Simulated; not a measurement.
# Cs2Y2Se6Cd2, a composed functional: a self-consistent calculation at fixed positions

Program: an electronic-structure code (development build), plane waves with its own PAW datasets. The cell is a crystal's, with a point defect. It was generated, and needn't be a real material.

## Input

Lengths are in Å, energies in eV and positions fractional. Keys for the starting density, mixing and convergence are left out.

```yaml
crystal:
  lattice:
    - [4.300396, -0.009041, -0.00038]
    - [2.167069, -8.000312, -0.014339]
    - [0.000992, -0.019792, -11.179372]
  atoms:
    - { symbol: Cs, position: [0.693766, 0.538793, 0.769966] }
    - { symbol: Cs, position: [0.252062, 0.499845, 0.254451] }
    - { symbol: "Y", position: [0.018226, 0.988937, 0.994001] }
    - { symbol: Se, position: [0.025345, 0.991693, 0.495077] }
    - { symbol: Cd, position: [0.485231, 0.057756, 0.756636] }
    - { symbol: Cd, position: [0.556812, 0.908545, 0.248486] }
    - { symbol: "Y", position: [0.389686, 0.245258, 0.951461] }
    - { symbol: Se, position: [0.615295, 0.735892, 0.468392] }
    - { symbol: Se, position: [0.661855, 0.771604, 0.063629] }
    - { symbol: Se, position: [0.450588, 0.237578, 0.533976] }
    - { symbol: Se, position: [0.991608, 0.892613, 0.743206] }
    - { symbol: Se, position: [0.948964, 0.128873, 0.263808] }
kpoints:
  mp_grid: { grid: [4, 3, 2], shift: [0.5, 0.5, 0.5] }
magnetization:
  spin_polarized: false
scf:
  occupations: { method: fermi_dirac }
  lower_state_search: "off"
hamiltonian:
  pseudopotentials: { kind: paw }
  xc: { exchange: rpbe, correlation: pbe }
basis:
  ecutwfc: 420
```

## Result

- Free energy: -68449.5473 eV per cell, -5704.1289 eV per atom (its zero depends on the PAW datasets)
- Energy extrapolated to zero smearing: -68449.3984 eV per cell
- Valence electrons: 176
- k-points at the start of the run: 12
- Spin: not polarised

Electrons near each atom are the smooth valence density's integral over a sphere (radii in Å: Cs 1.40, Y 1.40, Se 1.40, Cd 1.40). The spheres may overlap, only waves up to 11 Å⁻¹ are summed, and the values aren't ionic charges.

| Atom | Electrons |
|---|---|
| Cs 1 | 6.70 |
| Cs 2 | 6.72 |
| Y 3 | 8.96 |
| Se 4 | 14.61 |
| Cd 5 | 19.04 |
| Cd 6 | 18.80 |
| Y 7 | 9.00 |
| Se 8 | 14.81 |
| Se 9 | 15.20 |
| Se 10 | 14.77 |
| Se 11 | 15.23 |
| Se 12 | 14.91 |

Long-wave Fourier components of the smooth valence density, as its integral over the cell times exp(-iG·r), in electrons:

| h k l | d, Å | Re | Im |
|---|---|---|---|
| 0 0 1 | 11.179 | -11.8 | -2.86 |
| 0 1 0 | 7.996 | 67.5 | 10.6 |
| 0 1 1 | 6.514 | 5.02 | 8.27 |
| 0 1 -1 | 6.493 | -13.5 | 2.00 |
| 0 0 2 | 5.590 | -10.0 | 0.10 |
| 0 1 2 | 4.589 | -10.5 | 0.88 |
| 0 1 -2 | 4.574 | -22.2 | 1.73 |
| 1 1 0 | 4.157 | -18.6 | 3.15 |
| 1 0 0 | 4.148 | -21.9 | 17.0 |
| 0 2 0 | 3.998 | 3.90 | 2.24 |
| 1 1 1 | 3.898 | -31.4 | 1.61 |
| 1 1 -1 | 3.895 | 10.2 | -3.29 |
| 1 0 -1 | 3.890 | -7.52 | 4.46 |
| 1 0 1 | 3.888 | 11.2 | 1.51 |

This state isn't known to be the ground state.
